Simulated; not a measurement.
# I4Tl2Ag2, PBE: a self-consistent calculation at fixed positions

Program: an electronic-structure code (development build), plane waves with its own PAW datasets. The cell is strained, with displaced atoms. It was generated, and needn't be a real material.

## Input

Lengths are in Å, energies in eV and positions fractional. Keys for the starting density, mixing and convergence are left out.

```yaml
crystal:
  lattice:
    - [-4.210483, 4.215941, 3.935386]
    - [4.146794, -4.171325, 3.817466]
    - [4.198456, 4.159298, -3.886809]
  atoms:
    - { symbol: I, position: [0.73798, 0.204775, 0.854107] }
    - { symbol: I, position: [0.205671, 0.357667, 0.493619] }
    - { symbol: I, position: [0.292823, 0.829785, 0.14141] }
    - { symbol: I, position: [0.846727, 0.72004, 0.517097] }
    - { symbol: Tl, position: [0.217808, 0.226286, 0.029678] }
    - { symbol: Tl, position: [0.80656, 0.752935, 0.020341] }
    - { symbol: Ag, position: [0.146836, 0.648473, 0.434706] }
    - { symbol: Ag, position: [0.719428, 0.21186, 0.514893] }
kpoints:
  mp_grid: { grid: [3, 3, 3], shift: [0.5, 0.0, 0.0] }
magnetization:
  spin_polarized: false
scf:
  occupations: { method: fermi_dirac, width: 0.0108 }
  lower_state_search: "off"
hamiltonian:
  pseudopotentials: { kind: paw }
  xc: pbe
total_charge: -2
basis:
  ecutwfc: 420
```

## Result

- Free energy: -68103.4309 eV per cell, -8512.9289 eV per atom (its zero depends on the PAW datasets)
- Energy extrapolated to zero smearing: -68103.4292 eV per cell
- Valence electrons: 134
- k-points at the start of the run: 14
- Spin: not polarised

Electrons near each atom are the smooth valence density's integral over a sphere (radii in Å: I 1.40, Tl 1.40, Ag 1.40). The spheres may overlap, only waves up to 11 Å⁻¹ are summed, and the values aren't ionic charges.

| Atom | Electrons |
|---|---|
| I 1 | 15.31 |
| I 2 | 15.31 |
| I 3 | 15.20 |
| I 4 | 15.21 |
| Tl 5 | 11.30 |
| Tl 6 | 11.30 |
| Ag 7 | 18.32 |
| Ag 8 | 18.24 |

Long-wave Fourier components of the smooth valence density, as its integral over the cell times exp(-iG·r), in electrons:

| h k l | d, Å | Re | Im |
|---|---|---|---|
| 1 -1 0 | 5.919 | -22.6 | -1.19 |
| 0 0 1 | 5.903 | -22.0 | -7.29 |
| 1 0 -1 | 5.727 | 16.0 | -0.07 |
| 1 0 0 | 5.722 | 20.0 | 1.21 |
| 0 1 -1 | 5.656 | 0.34 | -1.12 |
| 0 1 0 | 5.633 | -4.99 | -0.98 |
| 1 -1 1 | 4.187 | 11.7 | -2.47 |
| 1 -1 -1 | 4.172 | 18.4 | -6.88 |
| 1 1 -1 | 3.876 | 7.32 | -34.9 |
| 2 -1 0 | 3.397 | 21.0 | -6.04 |
| 2 -1 -1 | 3.394 | -31.6 | 2.44 |
| 1 0 -2 | 3.374 | 26.1 | -2.95 |
| 1 0 1 | 3.371 | -37.1 | -3.98 |
| 0 1 -2 | 3.364 | -23.5 | 6.88 |

This state isn't known to be the ground state.
